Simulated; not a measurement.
# In5YbRh, revPBE: a self-consistent calculation at fixed positions

Program: an electronic-structure code (development build), plane waves with its own PAW datasets. The cell is disordered. It was generated, and needn't be a real material.

## Input

Lengths are in Å, energies in eV and positions fractional. Keys for the starting density, mixing and convergence are left out.

```yaml
crystal:
  lattice:
    - [4.74503, 0.254097, 0.484129]
    - [-0.415418, 5.219919, 1.841788]
    - [-0.083962, 0.27675, 7.264129]
  atoms:
    - { symbol: In, position: [0.893119, 0.407295, 0.951722] }
    - { symbol: Yb, position: [0.062526, 0.125834, 0.651136] }
    - { symbol: Rh, position: [0.594292, 0.462242, 0.437669] }
    - { symbol: In, position: [0.368088, 0.583884, 0.078968] }
    - { symbol: In, position: [0.558058, 0.758086, 0.675292] }
    - { symbol: In, position: [0.402039, 0.035908, 0.284905] }
    - { symbol: In, position: [0.871203, 0.855557, 0.102896] }
kpoints:
  mp_grid: { grid: [4, 4, 3], shift: [0.5, 0.0, 0.5] }
magnetization:
  spin_polarized: false
scf:
  occupations: { method: cold, width: 0.1089 }
  lower_state_search: "off"
hamiltonian:
  pseudopotentials: { kind: paw }
  xc: revpbe
basis:
  ecutwfc: 420
```

## Result

- Free energy: -48229.6288 eV per cell, -6889.9470 eV per atom (its zero depends on the PAW datasets)
- Energy extrapolated to zero smearing: -48229.6815 eV per cell
- Valence electrons: 106
- k-points at the start of the run: 24
- Spin: not polarised

Electrons near each atom are the smooth valence density's integral over a sphere (radii in Å: In 1.40, Yb 1.40, Rh 1.40). The spheres may overlap, only waves up to 11 Å⁻¹ are summed, and the values aren't ionic charges.

| Atom | Electrons |
|---|---|
| In 1 | 11.55 |
| Yb 2 | 22.05 |
| Rh 3 | 16.08 |
| In 4 | 11.63 |
| In 5 | 11.57 |
| In 6 | 11.48 |
| In 7 | 11.59 |

Long-wave Fourier components of the smooth valence density, as its integral over the cell times exp(-iG·r), in electrons:

| h k l | d, Å | Re | Im |
|---|---|---|---|
| 0 0 1 | 6.729 | -4.62 | 1.98 |
| 0 1 0 | 5.159 | -0.21 | -2.06 |
| 0 1 1 | 5.103 | -0.88 | 18.5 |
| 1 0 0 | 4.755 | -2.82 | 4.11 |
| 1 0 1 | 4.070 | 11.6 | 21.4 |
| 1 0 -1 | 3.720 | 11.8 | -16.6 |
| 1 1 1 | 3.561 | 17.1 | 21.0 |
| 1 -1 0 | 3.543 | 23.5 | 6.53 |
| 0 1 -1 | 3.515 | -14.8 | 5.99 |
| 0 1 2 | 3.462 | -18.1 | -20.7 |
| 1 1 0 | 3.451 | 10.9 | -28.6 |
| 1 -1 -1 | 3.401 | 1.95 | -1.75 |
| 0 0 2 | 3.364 | 3.93 | -21.5 |
| 1 -1 1 | 2.923 | -31.4 | 15.5 |

This state isn't known to be the ground state.
